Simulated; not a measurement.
# Ba2Cr2S4, PBE: a self-consistent calculation at fixed positions

Program: an electronic-structure code (development build), plane waves with its own PAW datasets. The cell matches entry 4321901 of the Crystallography Open Database, at 0.996 times its volume per atom.

## Input

Lengths are in Å, energies in eV and positions fractional. Keys for the starting density, mixing and convergence are left out.

```yaml
crystal:
  lattice:
    - [4.254363, 0.0, 0.0]
    - [0.0, 4.787382, 0.0]
    - [0.0, 0.0, 9.429077]
  atoms:
    - { symbol: Ba, position: [0.25, 0.75, 0.32245] }
    - { symbol: Ba, position: [0.75, 0.25, 0.67755] }
    - { symbol: Cr, position: [0.75, 0.25, 0.0906] }
    - { symbol: Cr, position: [0.25, 0.75, 0.9094] }
    - { symbol: S, position: [0.75, 0.75, 0.0557] }
    - { symbol: S, position: [0.25, 0.25, 0.9443] }
    - { symbol: S, position: [0.75, 0.25, 0.3473] }
    - { symbol: S, position: [0.25, 0.75, 0.6527] }
kpoints:
  mp_grid: { grid: [4, 4, 2], shift: [0.0, 0.5, 0.5] }
magnetization:
  spin_polarized: false
scf:
  occupations: { method: fermi_dirac }
  lower_state_search: "off"
hamiltonian:
  pseudopotentials: { kind: paw }
  xc: pbe
basis:
  ecutwfc: 420
```

## Result

- Free energy: -22270.5881 eV per cell, -2783.8235 eV per atom (its zero depends on the PAW datasets)
- Energy extrapolated to zero smearing: -22270.3708 eV per cell
- Valence electrons: 72
- k-points at the start of the run: 6
- Spin: not polarised

Electrons near each atom are the smooth valence density's integral over a sphere (radii in Å: Ba 1.40, Cr 1.40, S 1.32). The spheres may overlap, only waves up to 11 Å⁻¹ are summed, and the values aren't ionic charges.

| Atom | Electrons |
|---|---|
| Ba 1 | 7.37 |
| Ba 2 | 7.37 |
| Cr 3 | 13.23 |
| Cr 4 | 13.23 |
| S 5 | 5.41 |
| S 6 | 5.41 |
| S 7 | 5.35 |
| S 8 | 5.35 |

Long-wave Fourier components of the smooth valence density, as its integral over the cell times exp(-iG·r), in electrons:

| h k l | d, Å | Re | Im |
|---|---|---|---|
| 0 0 1 | 9.429 | 18.7 | 0.00 |
| 0 0 2 | 4.715 | 5.79 | 0.00 |
| 0 1 1 | 4.269 | -6.11 | 0.00 |
| 0 1 -1 | 4.269 | 6.11 | 0.00 |
| 1 0 1 | 3.878 | 11.4 | 0.00 |
| 1 0 -1 | 3.878 | -11.4 | 0.00 |
| 0 1 2 | 3.359 | -14.6 | 0.00 |
| 0 1 -2 | 3.359 | 14.6 | 0.00 |
| 1 1 0 | 3.180 | 27.1 | 0.00 |
| 1 -1 0 | 3.180 | -27.1 | 0.00 |
| 1 0 2 | 3.159 | 21.7 | 0.00 |
| 1 0 -2 | 3.159 | -21.7 | 0.00 |
| 0 0 3 | 3.143 | 13.1 | 0.00 |
| 1 1 1 | 3.013 | 4.67 | 0.00 |

This state isn't known to be the ground state.
